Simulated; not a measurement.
# O6Ga2Si2, LDA with spin-orbit coupling: a self-consistent calculation at fixed positions

Program: an electronic-structure code (development build), plane waves with its own PAW datasets. The cell is a known structure type with other elements put in, then strained and with its atoms displaced. It was generated, and needn't be a real material.

## Input

Lengths are in Å, energies in eV and positions fractional. Keys for the starting density, mixing and convergence are left out.

```yaml
crystal:
  lattice:
    - [1.565281, 2.686546, -0.004854]
    - [-1.563326, 2.685417, 0.014173]
    - [-0.069205, 0.01957, 11.286676]
  atoms:
    - { symbol: O, position: [0.358292, 0.324003, 0.084077] }
    - { symbol: O, position: [0.627595, 0.698522, 0.592933] }
    - { symbol: O, position: [0.309014, 0.321455, 0.411256] }
    - { symbol: O, position: [0.641471, 0.648492, 0.917439] }
    - { symbol: O, position: [0.995804, 0.98528, 0.249292] }
    - { symbol: O, position: [0.978086, 0.009, 0.751466] }
    - { symbol: Ga, position: [0.353314, 0.371958, 0.251223] }
    - { symbol: Ga, position: [0.684471, 0.70405, 0.753695] }
    - { symbol: Si, position: [0.011642, 0.970836, 0.999245] }
    - { symbol: Si, position: [0.005754, 0.979888, 0.493662] }
kpoints:
  mp_grid: { grid: [7, 7, 2], shift: [0.5, 0.5, 0.0] }
magnetization:
  noncollinear: true
  spin_orbit: true
scf:
  occupations: { method: gaussian, width: 0.0141 }
hamiltonian:
  pseudopotentials: { kind: paw_fr }
  xc: lda
basis:
  ecutwfc: 420
```

## Result

- Free energy: -11961.4898 eV per cell, -1196.1490 eV per atom (its zero depends on the PAW datasets)
- Energy extrapolated to zero smearing: -11961.4894 eV per cell
- Valence electrons: 70
- k-points at the start of the run: 50
- Spin: spinor wavefunctions, with every site's spin moment under 0.01 μB

Electrons near each atom are the smooth valence density's integral over a sphere (radii in Å: O 0.95, Ga 1.40, Si 1.40). The spheres may overlap, only waves up to 11 Å⁻¹ are summed, and the values aren't ionic charges.

| Atom | Electrons |
|---|---|
| O 1 | 5.74 |
| O 2 | 5.72 |
| O 3 | 5.78 |
| O 4 | 5.76 |
| O 5 | 5.97 |
| O 6 | 5.97 |
| Ga 7 | 14.43 |
| Ga 8 | 14.52 |
| Si 9 | 3.84 |
| Si 10 | 3.66 |

Long-wave Fourier components of the smooth valence density, as its integral over the cell times exp(-iG·r), in electrons:

| h k l | d, Å | Re | Im |
|---|---|---|---|
| 0 0 1 | 11.286 | 0.55 | -0.03 |
| 0 0 2 | 5.643 | -18.4 | 0.77 |
| 0 0 3 | 3.762 | 0.75 | -0.19 |
| 0 0 4 | 2.821 | 17.7 | -0.66 |
| 1 0 0 | 2.704 | -8.34 | 0.81 |
| 0 1 0 | 2.703 | -5.92 | 2.18 |
| 1 1 0 | 2.686 | -5.48 | 3.03 |
| 0 1 1 | 2.636 | -22.1 | 3.25 |
| 1 0 -1 | 2.635 | 20.9 | 0.11 |
| 1 0 1 | 2.625 | -22.4 | 1.84 |
| 0 1 -1 | 2.621 | 19.9 | -3.48 |
| 1 1 1 | 2.615 | 22.7 | -4.22 |
| 1 1 -1 | 2.611 | -19.7 | 4.38 |
| 0 1 2 | 2.449 | -1.70 | -3.11 |

A later search on this cell and these settings reached a lower state, so the state above isn't the ground state.
